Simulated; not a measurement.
# Si4Cs4Pt4, PBE: a self-consistent calculation at fixed positions

Program: an electronic-structure code (development build), plane waves with its own PAW datasets. The cell is a known structure type with other elements put in, at an estimated volume. It was generated, and needn't be a real material.

## Input

Lengths are in Å, energies in eV and positions fractional. Keys for the starting density, mixing and convergence are left out.

```yaml
crystal:
  lattice:
    - [7.513205, 0.0, 0.0]
    - [0.0, 4.454692, 0.0]
    - [0.0, 0.0, 8.611104]
  atoms:
    - { symbol: Si, position: [0.7573, 0.25, 0.6223] }
    - { symbol: Si, position: [0.7427, 0.75, 0.1223] }
    - { symbol: Si, position: [0.2573, 0.25, 0.8777] }
    - { symbol: Si, position: [0.2427, 0.75, 0.3777] }
    - { symbol: Cs, position: [0.0257, 0.25, 0.1779] }
    - { symbol: Cs, position: [0.4743, 0.75, 0.6779] }
    - { symbol: Cs, position: [0.5257, 0.25, 0.3221] }
    - { symbol: Cs, position: [0.9743, 0.75, 0.8221] }
    - { symbol: Pt, position: [0.1448, 0.25, 0.5631] }
    - { symbol: Pt, position: [0.3552, 0.75, 0.0631] }
    - { symbol: Pt, position: [0.6448, 0.25, 0.9369] }
    - { symbol: Pt, position: [0.8552, 0.75, 0.4369] }
kpoints:
  mp_grid: { grid: [3, 4, 2], shift: [0.5, 0.0, 0.5] }
magnetization:
  spin_polarized: false
scf:
  occupations: { method: fermi_dirac, width: 0.0498 }
  lower_state_search: "off"
hamiltonian:
  pseudopotentials: { kind: paw }
  xc: pbe
basis:
  ecutwfc: 420
```

## Result

- Free energy: -75311.6947 eV per cell, -6275.9746 eV per atom (its zero depends on the PAW datasets)
- Energy extrapolated to zero smearing: -75311.6684 eV per cell
- Valence electrons: 124
- k-points at the start of the run: 6
- Spin: not polarised

Electrons near each atom are the smooth valence density's integral over a sphere (radii in Å: Si 1.40, Cs 1.40, Pt 1.40). The spheres may overlap, only waves up to 11 Å⁻¹ are summed, and the values aren't ionic charges.

| Atom | Electrons |
|---|---|
| Si 1 | 2.96 |
| Si 2 | 2.96 |
| Si 3 | 2.96 |
| Si 4 | 2.96 |
| Cs 5 | 6.78 |
| Cs 6 | 6.78 |
| Cs 7 | 6.78 |
| Cs 8 | 6.78 |
| Pt 9 | 16.77 |
| Pt 10 | 16.77 |
| Pt 11 | 16.77 |
| Pt 12 | 16.77 |

Long-wave Fourier components of the smooth valence density, as its integral over the cell times exp(-iG·r), in electrons:

| h k l | d, Å | Re | Im |
|---|---|---|---|
| 1 0 1 | 5.661 | -24.5 | 0.00 |
| 1 0 -1 | 5.661 | -24.5 | 0.00 |
| 0 0 2 | 4.306 | 27.0 | 0.00 |
| 0 1 1 | 3.957 | 9.22 | 0.00 |
| 0 1 -1 | 3.957 | -9.22 | 0.00 |
| 2 0 0 | 3.757 | -3.37 | 0.00 |
| 1 0 2 | 3.736 | -24.5 | 0.00 |
| 1 0 -2 | 3.736 | 24.5 | 0.00 |
| 1 1 1 | 3.501 | 30.6 | 0.00 |
| 1 1 -1 | 3.501 | 30.6 | 0.00 |
| 1 -1 1 | 3.501 | -30.6 | 0.00 |
| 1 -1 -1 | 3.501 | -30.6 | 0.00 |
| 2 0 1 | 3.443 | 13.6 | 0.00 |
| 2 0 -1 | 3.443 | -13.6 | 0.00 |

This state isn't known to be the ground state.
